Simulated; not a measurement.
# Ag2Hg8Au2, r2SCAN: a self-consistent calculation at fixed positions

Program: an electronic-structure code (development build), plane waves with its own PAW datasets. The cell is a known structure type with other elements put in, then strained and with its atoms displaced. It was generated, and needn't be a real material.

## Input

Lengths are in Å, energies in eV and positions fractional. Keys for the starting density, mixing and convergence are left out.

```yaml
crystal:
  lattice:
    - [-0.110841, 6.95576, -0.15689]
    - [7.153225, -0.110841, -0.058981]
    - [3.576275, 3.568982, -6.656441]
  atoms:
    - { symbol: Ag, position: [0.251416, 0.256398, 0.502603] }
    - { symbol: Ag, position: [0.746535, 0.743227, 0.506504] }
    - { symbol: Hg, position: [0.547096, 0.036329, 0.241918] }
    - { symbol: Hg, position: [0.039934, 0.202476, 0.248289] }
    - { symbol: Hg, position: [0.203888, 0.705775, 0.245056] }
    - { symbol: Hg, position: [0.721394, 0.55094, 0.234317] }
    - { symbol: Hg, position: [0.946666, 0.775881, 0.755351] }
    - { symbol: Hg, position: [0.452144, 0.944724, 0.771343] }
    - { symbol: Hg, position: [0.280662, 0.449784, 0.760988] }
    - { symbol: Hg, position: [0.792631, 0.282764, 0.755198] }
    - { symbol: Au, position: [0.494253, 0.994785, 0.009118] }
    - { symbol: Au, position: [0.001762, 0.502767, 0.994209] }
kpoints:
  mp_grid: { grid: [3, 3, 3], shift: [0.5, 0.5, 0.5] }
magnetization:
  spin_polarized: false
scf:
  occupations: { method: cold, width: 0.0572 }
  lower_state_search: "off"
hamiltonian:
  pseudopotentials: { kind: paw }
  xc: r2scan
basis:
  ecutwfc: 500
```

## Result

- Free energy: -152146.4165 eV per cell, -12678.8680 eV per atom (its zero depends on the PAW datasets)
- Energy extrapolated to zero smearing: -152146.4162 eV per cell
- Valence electrons: 236
- k-points at the start of the run: 14
- Spin: not polarised

Electrons near each atom are the smooth valence density's integral over a sphere (radii in Å: Ag 1.40, Hg 1.40, Au 1.40). The spheres may overlap, only waves up to 11 Å⁻¹ are summed, and the values aren't ionic charges.

| Atom | Electrons |
|---|---|
| Ag 1 | 17.90 |
| Ag 2 | 17.92 |
| Hg 3 | 18.80 |
| Hg 4 | 18.66 |
| Hg 5 | 18.84 |
| Hg 6 | 18.79 |
| Hg 7 | 18.75 |
| Hg 8 | 18.76 |
| Hg 9 | 18.82 |
| Hg 10 | 18.79 |
| Au 11 | 18.93 |
| Au 12 | 18.77 |

Long-wave Fourier components of the smooth valence density, as its integral over the cell times exp(-iG·r), in electrons:

| h k l | d, Å | Re | Im |
|---|---|---|---|
| 0 0 1 | 6.543 | 7.63 | 0.53 |
| 0 1 1 | 6.322 | 2.15 | -1.53 |
| 1 0 1 | 6.255 | -1.70 | 0.14 |
| 0 1 0 | 6.228 | -1.56 | 3.18 |
| 1 0 0 | 6.024 | 2.67 | 0.69 |
| 1 -1 0 | 5.064 | -33.0 | 2.27 |
| 1 1 1 | 4.905 | -32.0 | -3.32 |
| 1 -1 1 | 4.045 | -62.0 | -0.12 |
| 1 1 2 | 4.010 | -56.4 | -0.19 |
| 1 -1 -1 | 3.966 | -59.4 | -1.55 |
| 1 1 0 | 3.844 | -61.9 | -1.28 |
| 1 0 2 | 3.772 | 1.22 | -0.82 |
| 0 1 2 | 3.753 | 0.15 | -0.44 |
| 0 1 -1 | 3.695 | 0.84 | 4.50 |

This state isn't known to be the ground state.
